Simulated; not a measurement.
# N8Pr4Mn2, PBE: a self-consistent calculation at fixed positions

Program: an electronic-structure code (development build), plane waves with its own PAW datasets. The cell is a slab in vacuum. It was generated, and needn't be a real material.

## Input

Lengths are in Å, energies in eV and positions fractional. Keys for the starting density, mixing and convergence are left out.

```yaml
crystal:
  lattice:
    - [7.02442, 0.0, 0.0]
    - [3.653492, -5.917905, 0.0]
    - [0.0, 0.0, 18.332667]
  atoms:
    - { symbol: "N", position: [0.481309, 0.47328, 0.186905] }
    - { symbol: "N", position: [0.973696, 0.95289, 0.194527] }
    - { symbol: "N", position: [0.927581, 0.459525, 0.195437] }
    - { symbol: "N", position: [0.768765, 0.329643, 0.04113] }
    - { symbol: "N", position: [0.291366, 0.285681, 0.030173] }
    - { symbol: "N", position: [0.773043, 0.775739, 0.037731] }
    - { symbol: "N", position: [0.469601, 0.946136, 0.202334] }
    - { symbol: "N", position: [0.305177, 0.788118, 0.044872] }
    - { symbol: Pr, position: [0.789156, 0.776995, 0.261492] }
    - { symbol: Pr, position: [0.612781, 0.629015, 0.125692] }
    - { symbol: Pr, position: [0.259537, 0.81264, 0.273484] }
    - { symbol: Pr, position: [0.778516, 0.312718, 0.268834] }
    - { symbol: Mn, position: [0.299448, 0.282864, 0.147436] }
    - { symbol: Mn, position: [0.953643, 0.969045, 0.07939] }
kpoints:
  mp_grid: { grid: [3, 3, 1], shift: [0.5, 0.5, 0.0] }
magnetization:
  spin_polarized: false
scf:
  occupations: { method: fermi_dirac }
  lower_state_search: "off"
hamiltonian:
  pseudopotentials: { kind: paw }
  xc: pbe
basis:
  ecutwfc: 420
```

## Result

- Free energy: -38590.8575 eV per cell, -2756.4898 eV per atom (its zero depends on the PAW datasets)
- Energy extrapolated to zero smearing: -38589.9859 eV per cell
- Valence electrons: 122
- k-points at the start of the run: 5
- Spin: not polarised

Electrons near each atom are the smooth valence density's integral over a sphere (radii in Å: N 1.02, Pr 1.40, Mn 1.40). The spheres may overlap, only waves up to 11 Å⁻¹ are summed, and the values aren't ionic charges.

| Atom | Electrons |
|---|---|
| N 1 | 4.78 |
| N 2 | 4.71 |
| N 3 | 4.80 |
| N 4 | 4.32 |
| N 5 | 4.14 |
| N 6 | 4.24 |
| N 7 | 4.76 |
| N 8 | 4.33 |
| Pr 9 | 10.69 |
| Pr 10 | 10.80 |
| Pr 11 | 10.57 |
| Pr 12 | 10.64 |
| Mn 13 | 13.88 |
| Mn 14 | 13.94 |

Long-wave Fourier components of the smooth valence density, as its integral over the cell times exp(-iG·r), in electrons:

| h k l | d, Å | Re | Im |
|---|---|---|---|
| 0 0 1 | 18.333 | 52.8 | -88.7 |
| 0 0 2 | 9.166 | -28.1 | -50.9 |
| 0 0 3 | 6.111 | -11.3 | 1.35 |
| 1 1 0 | 6.104 | 9.33 | -7.01 |
| 1 0 0 | 5.977 | 2.65 | 9.19 |
| 0 1 0 | 5.918 | 3.35 | 8.25 |
| 1 1 1 | 5.791 | -5.27 | -4.70 |
| 1 1 -1 | 5.791 | 9.17 | 7.16 |
| 1 0 1 | 5.683 | 8.80 | 0.43 |
| 1 0 -1 | 5.683 | -5.88 | 1.00 |
| 0 1 1 | 5.632 | 9.87 | -1.24 |
| 0 1 -1 | 5.632 | -4.12 | -0.37 |
| 1 1 2 | 5.080 | 2.15 | 9.24 |
| 1 1 -2 | 5.080 | -0.81 | 5.25 |

This state isn't known to be the ground state.
